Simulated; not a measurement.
# Cd4As6I2, r2SCAN: a self-consistent calculation at fixed positions

Program: an electronic-structure code (development build), plane waves with its own PAW datasets. The cell is strained, with displaced atoms. It was generated, and needn't be a real material.

## Input

Lengths are in Å, energies in eV and positions fractional. Keys for the starting density, mixing and convergence are left out.

```yaml
crystal:
  lattice:
    - [4.216282, 4.888127, 0.037699]
    - [4.092909, -4.779645, -0.043272]
    - [1.452672, -0.047058, -7.787651]
  atoms:
    - { symbol: Cd, position: [0.384176, 0.101971, 0.707448] }
    - { symbol: Cd, position: [0.876717, 0.579495, 0.795818] }
    - { symbol: Cd, position: [0.624629, 0.895257, 0.274919] }
    - { symbol: Cd, position: [0.10485, 0.382999, 0.19283] }
    - { symbol: As, position: [0.176986, 0.081081, 0.038417] }
    - { symbol: As, position: [0.954904, 0.846705, 0.475504] }
    - { symbol: As, position: [0.858747, 0.933962, 0.92876] }
    - { symbol: As, position: [0.05737, 0.199261, 0.554626] }
    - { symbol: As, position: [0.814348, 0.224782, 0.739162] }
    - { symbol: As, position: [0.205584, 0.770205, 0.253603] }
    - { symbol: I, position: [0.373091, 0.625982, 0.765415] }
    - { symbol: I, position: [0.634644, 0.372509, 0.23909] }
kpoints:
  mp_grid: { grid: [3, 3, 3], shift: [0.5, 0.0, 0.0] }
magnetization:
  spin_polarized: false
scf:
  occupations: { method: fermi_dirac }
  lower_state_search: "off"
hamiltonian:
  pseudopotentials: { kind: paw }
  xc: r2scan
basis:
  ecutwfc: 500
```

## Result

- Free energy: -77317.4525 eV per cell, -6443.1210 eV per atom (its zero depends on the PAW datasets)
- Energy extrapolated to zero smearing: -77317.4521 eV per cell
- Valence electrons: 204
- k-points at the start of the run: 14
- Spin: not polarised

Electrons near each atom are the smooth valence density's integral over a sphere (radii in Å: Cd 1.40, As 1.40, I 1.40). The spheres may overlap, only waves up to 11 Å⁻¹ are summed, and the values aren't ionic charges.

| Atom | Electrons |
|---|---|
| Cd 1 | 18.66 |
| Cd 2 | 18.85 |
| Cd 3 | 18.62 |
| Cd 4 | 18.79 |
| As 5 | 14.20 |
| As 6 | 14.14 |
| As 7 | 14.26 |
| As 8 | 14.53 |
| As 9 | 14.76 |
| As 10 | 14.15 |
| I 11 | 15.12 |
| I 12 | 15.11 |

Long-wave Fourier components of the smooth valence density, as the integral over the cell of the density times exp(-iG·r), in electrons:

| h k l | d, Å | Re | Im |
|---|---|---|---|
| 0 0 1 | 7.786 | 4.50 | 5.16 |
| 1 0 0 | 6.326 | 29.7 | -0.39 |
| 0 1 0 | 6.151 | 18.5 | -6.05 |
| 1 0 1 | 5.261 | -6.25 | 2.64 |
| 0 1 1 | 5.221 | 3.30 | 0.14 |
| 1 -1 0 | 4.832 | 2.46 | 2.98 |
| 1 0 -1 | 4.621 | 7.69 | -5.26 |
| 0 1 -1 | 4.510 | -14.4 | -0.40 |
| 1 -1 -1 | 4.137 | -13.0 | -2.19 |
| 1 1 0 | 4.082 | -8.41 | -7.47 |
| 1 -1 1 | 4.075 | 18.0 | 1.92 |
| 1 1 1 | 3.925 | 4.89 | -1.56 |
| 0 0 2 | 3.893 | -62.3 | -5.43 |
| 0 1 2 | 3.537 | -3.65 | -0.70 |

This state isn't known to be the ground state.
